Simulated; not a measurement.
# V2Zr2Si2, PBE: a self-consistent calculation at fixed positions

Program: an electronic-structure code (development build), plane waves with its own PAW datasets. The cell is strained, with displaced atoms. It was generated, and needn't be a real material.

## Input

Lengths are in Å, energies in eV and positions fractional. Keys for the starting density, mixing and convergence are left out.

```yaml
crystal:
  lattice:
    - [3.585691, 0.001336, 0.008152]
    - [0.001336, 3.611945, 0.003571]
    - [0.015911, 0.00697, 7.044244]
  atoms:
    - { symbol: V, position: [0.986604, 0.996467, 0.999122] }
    - { symbol: V, position: [0.500373, 0.500046, 0.004566] }
    - { symbol: Zr, position: [0.503969, 0.002127, 0.641856] }
    - { symbol: Zr, position: [0.002311, 0.495989, 0.359155] }
    - { symbol: Si, position: [0.493294, 0.984435, 0.249978] }
    - { symbol: Si, position: [0.008952, 0.493616, 0.752611] }
kpoints:
  mp_grid: { grid: [5, 5, 3], shift: [0.0, 0.5, 0.0] }
magnetization:
  spin_polarized: false
scf:
  occupations: { method: fermi_dirac }
  lower_state_search: "off"
hamiltonian:
  pseudopotentials: { kind: paw }
  xc: pbe
basis:
  ecutwfc: 420
```

## Result

- Free energy: -15468.3906 eV per cell, -2578.0651 eV per atom (its zero depends on the PAW datasets)
- Energy extrapolated to zero smearing: -15468.3402 eV per cell
- Valence electrons: 58
- k-points at the start of the run: 38
- Spin: not polarised

Electrons near each atom are the smooth valence density's integral over a sphere (radii in Å: V 1.40, Zr 1.40, Si 1.40). The spheres may overlap, only waves up to 11 Å⁻¹ are summed, and the values aren't ionic charges.

| Atom | Electrons |
|---|---|
| V 1 | 12.63 |
| V 2 | 12.63 |
| Zr 3 | 10.24 |
| Zr 4 | 10.25 |
| Si 5 | 3.96 |
| Si 6 | 3.94 |

Long-wave Fourier components of the smooth valence density, as its integral over the cell times exp(-iG·r), in electrons:

| h k l | d, Å | Re | Im |
|---|---|---|---|
| 0 0 1 | 7.044 | 10.7 | -0.23 |
| 0 1 0 | 3.612 | -0.01 | 0.04 |
| 1 0 0 | 3.586 | -0.03 | 0.72 |
| 0 0 2 | 3.522 | 12.5 | -0.36 |
| 0 1 1 | 3.217 | 0.15 | 7.95 |
| 0 1 -1 | 3.212 | -0.13 | -7.23 |
| 1 0 1 | 3.201 | -0.22 | -6.24 |
| 1 0 -1 | 3.190 | 0.14 | 7.68 |
| 1 1 0 | 2.546 | 3.80 | 0.80 |
| 1 -1 0 | 2.544 | 3.83 | 0.79 |
| 0 1 2 | 2.524 | 0.01 | -8.52 |
| 0 1 -2 | 2.519 | -0.10 | 8.83 |
| 1 0 2 | 2.518 | 0.23 | 10.3 |
| 1 0 -2 | 2.507 | -0.14 | -8.90 |

This state isn't known to be the ground state.
